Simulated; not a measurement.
# Ir6As4Nb, PBE: a self-consistent calculation at fixed positions

Program: an electronic-structure code (development build), plane waves with its own PAW datasets. The cell is a known structure type with other elements put in, then strained and with its atoms displaced. It was generated, and needn't be a real material.

## Input

Lengths are in Å, energies in eV and positions fractional. Keys for the starting density, mixing and convergence are left out.

```yaml
crystal:
  lattice:
    - [7.173279, 0.017409, 0.016921]
    - [-3.571563, 6.260092, 0.000866]
    - [0.008815, 0.00561, 3.740064]
  atoms:
    - { symbol: Ir, position: [0.201545, 0.798024, 0.50728] }
    - { symbol: Ir, position: [0.607566, 0.803152, 0.500793] }
    - { symbol: Ir, position: [0.195732, 0.400999, 0.502745] }
    - { symbol: As, position: [0.813288, 0.197568, 0.502607] }
    - { symbol: As, position: [0.373061, 0.188248, 0.4989] }
    - { symbol: As, position: [0.810727, 0.628103, 0.51901] }
    - { symbol: As, position: [0.337794, 0.659934, 0.01636] }
    - { symbol: Nb, position: [0.999141, 0.003946, 0.001383] }
    - { symbol: Ir, position: [0.545759, 0.467097, 0.005773] }
    - { symbol: Ir, position: [0.924128, 0.457707, 0.97565] }
    - { symbol: Ir, position: [0.528999, 0.074892, 0.000673] }
kpoints:
  mp_grid: { grid: [3, 3, 5], shift: [0.5, 0.0, 0.0] }
magnetization:
  spin_polarized: false
scf:
  occupations: { method: fermi_dirac }
  lower_state_search: "off"
hamiltonian:
  pseudopotentials: { kind: paw }
  xc: pbe
basis:
  ecutwfc: 420
```

## Result

- Free energy: -95587.3154 eV per cell, -8689.7559 eV per atom (its zero depends on the PAW datasets)
- Energy extrapolated to zero smearing: -95587.1404 eV per cell
- Valence electrons: 175
- k-points at the start of the run: 23
- Spin: not polarised

Electrons near each atom are the smooth valence density's integral over a sphere (radii in Å: Ir 1.40, As 1.40, Nb 1.40). The spheres may overlap, only waves up to 11 Å⁻¹ are summed, and the values aren't ionic charges.

| Atom | Electrons |
|---|---|
| Ir 1 | 16.22 |
| Ir 2 | 16.26 |
| Ir 3 | 16.31 |
| As 4 | 14.71 |
| As 5 | 14.66 |
| As 6 | 14.75 |
| As 7 | 14.91 |
| Nb 8 | 11.03 |
| Ir 9 | 16.25 |
| Ir 10 | 16.25 |
| Ir 11 | 16.19 |

Long-wave Fourier components of the smooth valence density, as its integral over the cell times exp(-iG·r), in electrons:

| h k l | d, Å | Re | Im |
|---|---|---|---|
| 0 1 0 | 6.269 | -14.6 | 1.49 |
| 1 0 0 | 6.239 | -13.1 | -1.29 |
| 1 -1 0 | 6.213 | -12.9 | 2.17 |
| 0 0 1 | 3.740 | -14.5 | 2.38 |
| 1 1 0 | 3.619 | -4.39 | -2.01 |
| 1 -2 0 | 3.603 | -2.38 | -3.60 |
| 2 -1 0 | 3.587 | -3.39 | 2.60 |
| 0 1 1 | 3.216 | -7.56 | -4.61 |
| 1 0 1 | 3.216 | -11.0 | 5.76 |
| 1 -1 1 | 3.208 | -4.74 | -4.20 |
| 0 1 -1 | 3.208 | -7.60 | -1.49 |
| 1 -1 -1 | 3.201 | -8.98 | -1.27 |
| 1 0 -1 | 3.200 | -6.29 | -0.50 |
| 0 2 0 | 3.134 | -2.08 | -10.1 |

This state isn't known to be the ground state.
